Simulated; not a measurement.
# PtCs2Cl6, a composed functional: a self-consistent calculation at fixed positions

Program: an electronic-structure code (development build), plane waves with its own PAW datasets. The cell is strained, with displaced atoms. It was generated, and needn't be a real material.

## Input

Lengths are in Å, energies in eV and positions fractional. Keys for the starting density, mixing and convergence are left out.

```yaml
crystal:
  lattice:
    - [-0.010624, 5.142991, 5.079612]
    - [4.981873, 0.043126, 5.025862]
    - [5.027905, 5.135272, -0.002906]
  atoms:
    - { symbol: Pt, position: [0.989494, 0.961612, 0.009058] }
    - { symbol: Cs, position: [0.23046, 0.270852, 0.249604] }
    - { symbol: Cs, position: [0.747941, 0.774996, 0.715149] }
    - { symbol: Cl, position: [0.768944, 0.224519, 0.192342] }
    - { symbol: Cl, position: [0.252429, 0.768734, 0.192164] }
    - { symbol: Cl, position: [0.260577, 0.767439, 0.745725] }
    - { symbol: Cl, position: [0.763959, 0.220538, 0.771643] }
    - { symbol: Cl, position: [0.227076, 0.234768, 0.799409] }
    - { symbol: Cl, position: [0.761898, 0.773719, 0.228704] }
kpoints:
  mp_grid: { grid: [2, 2, 2], shift: [0, 0, 0] }
magnetization:
  spin_polarized: false
scf:
  occupations: { method: methfessel_paxton, width: 0.2152 }
hamiltonian:
  pseudopotentials: { kind: paw }
  xc:
    exchange: pbe
    correlation: pbe
    exx: { coeff: 0.176, omega: 0.331 }
basis:
  ecutwfc: 420
```

## Result

The hybrid ran on the mesh above. Its free energy and density were then corrected to a 3×3×3 mesh, by adding the change that a PBE run showed between the two meshes.

- Free energy: -30362.8486 eV per cell, -3373.6498 eV per atom (its zero depends on the PAW datasets)
- Valence electrons: 78
- k-points at the start of the run: 8
- Spin: not polarised

Electrons near each atom are the smooth valence density's integral over a sphere (radii in Å: Pt 1.40, Cs 1.40, Cl 1.28). The spheres may overlap, only waves up to 11 Å⁻¹ are summed, and the values aren't ionic charges.

| Atom | Electrons |
|---|---|
| Pt 1 | 17.30 |
| Cs 2 | 6.70 |
| Cs 3 | 6.70 |
| Cl 4 | 6.30 |
| Cl 5 | 6.26 |
| Cl 6 | 6.26 |
| Cl 7 | 6.22 |
| Cl 8 | 6.17 |
| Cl 9 | 6.45 |

Long-wave Fourier components of the smooth valence density, as the integral over the cell of the density times exp(-iG·r), in electrons:

| h k l | d, Å | Re | Im |
|---|---|---|---|
| 1 0 0 | 5.871 | 18.1 | 0.94 |
| 0 0 1 | 5.859 | 21.4 | -0.43 |
| 1 1 1 | 5.853 | 20.3 | 4.29 |
| 0 1 0 | 5.788 | 19.8 | 3.59 |
| 1 0 1 | 5.117 | 14.4 | -2.12 |
| 1 1 0 | 5.054 | 13.4 | 4.35 |
| 0 1 1 | 5.010 | 14.1 | 1.11 |
| 2 1 1 | 3.614 | 10.9 | 5.02 |
| 1 1 2 | 3.593 | 13.0 | -2.05 |
| 1 0 -1 | 3.578 | 12.1 | 1.24 |
| 0 1 -1 | 3.578 | 11.8 | 0.29 |
| 1 -1 0 | 3.567 | 11.5 | 1.82 |
| 1 2 1 | 3.538 | 10.8 | 5.72 |
| 2 1 2 | 3.088 | 9.16 | 2.97 |

This state isn't known to be the ground state.
